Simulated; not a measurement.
# Pt10C4, PBE: a self-consistent calculation at fixed positions

Program: an electronic-structure code (development build), plane waves with its own PAW datasets. The cell is disordered. It was generated, and needn't be a real material.

## Input

Lengths are in Å, energies in eV and positions fractional. Keys for the starting density, mixing and convergence are left out.

```yaml
crystal:
  lattice:
    - [5.458621, 0.027985, 0.63649]
    - [-0.841152, 5.626305, -0.487306]
    - [-0.511677, -0.928096, 5.344027]
  atoms:
    - { symbol: Pt, position: [0.245695, 0.983727, 0.074211] }
    - { symbol: Pt, position: [0.958323, 0.307374, 0.053625] }
    - { symbol: Pt, position: [0.638073, 0.307279, 0.369508] }
    - { symbol: Pt, position: [0.332713, 0.601046, 0.165404] }
    - { symbol: Pt, position: [0.640963, 0.446406, 0.831039] }
    - { symbol: Pt, position: [0.825894, 0.751673, 0.311687] }
    - { symbol: Pt, position: [0.823458, 0.873673, 0.908104] }
    - { symbol: Pt, position: [0.171226, 0.005224, 0.610902] }
    - { symbol: Pt, position: [0.483867, 0.720385, 0.605332] }
    - { symbol: Pt, position: [0.092651, 0.566607, 0.766419] }
    - { symbol: C, position: [0.587825, 0.133477, 0.965837] }
    - { symbol: C, position: [0.47109, 0.95443, 0.367366] }
    - { symbol: C, position: [0.983188, 0.116516, 0.335756] }
    - { symbol: C, position: [0.838841, 0.151203, 0.664763] }
kpoints:
  mp_grid: { grid: [4, 4, 4], shift: [0.0, 0.5, 0.0] }
magnetization:
  spin_polarized: false
scf:
  occupations: { method: fermi_dirac }
  lower_state_search: "off"
hamiltonian:
  pseudopotentials: { kind: paw }
  xc: pbe
basis:
  ecutwfc: 420
```

## Result

- Free energy: -126211.1709 eV per cell, -9015.0836 eV per atom (its zero depends on the PAW datasets)
- Energy extrapolated to zero smearing: -126211.0346 eV per cell
- Valence electrons: 196
- k-points at the start of the run: 32
- Spin: not polarised

Electrons near each atom are the smooth valence density's integral over a sphere (radii in Å: Pt 1.40, C 1.06). The spheres may overlap, only waves up to 11 Å⁻¹ are summed, and the values aren't ionic charges.

| Atom | Electrons |
|---|---|
| Pt 1 | 17.79 |
| Pt 2 | 18.05 |
| Pt 3 | 17.56 |
| Pt 4 | 17.61 |
| Pt 5 | 17.87 |
| Pt 6 | 17.52 |
| Pt 7 | 18.09 |
| Pt 8 | 17.59 |
| Pt 9 | 17.89 |
| Pt 10 | 17.62 |
| C 11 | 3.96 |
| C 12 | 4.01 |
| C 13 | 3.91 |
| C 14 | 3.80 |

Long-wave Fourier components of the smooth valence density, as its integral over the cell times exp(-iG·r), in electrons:

| h k l | d, Å | Re | Im |
|---|---|---|---|
| 0 1 0 | 5.482 | -3.18 | 17.4 |
| 1 0 0 | 5.432 | 5.56 | 7.02 |
| 0 0 1 | 5.291 | 15.0 | 3.86 |
| 0 1 -1 | 4.360 | 2.04 | -2.40 |
| 1 -1 0 | 4.188 | 2.30 | -7.21 |
| 1 0 -1 | 3.823 | 15.9 | -6.22 |
| 1 0 1 | 3.758 | 18.1 | 3.88 |
| 1 1 0 | 3.597 | 23.3 | -16.8 |
| 1 -1 1 | 3.591 | -3.89 | 7.12 |
| 0 1 1 | 3.422 | -10.1 | -10.8 |
| 1 1 -1 | 3.237 | -8.00 | 4.55 |
| 1 -1 -1 | 3.044 | -4.55 | 6.64 |
| 1 1 1 | 2.767 | -1.15 | 3.18 |
| 0 2 0 | 2.741 | 3.71 | 5.41 |

This state isn't known to be the ground state.
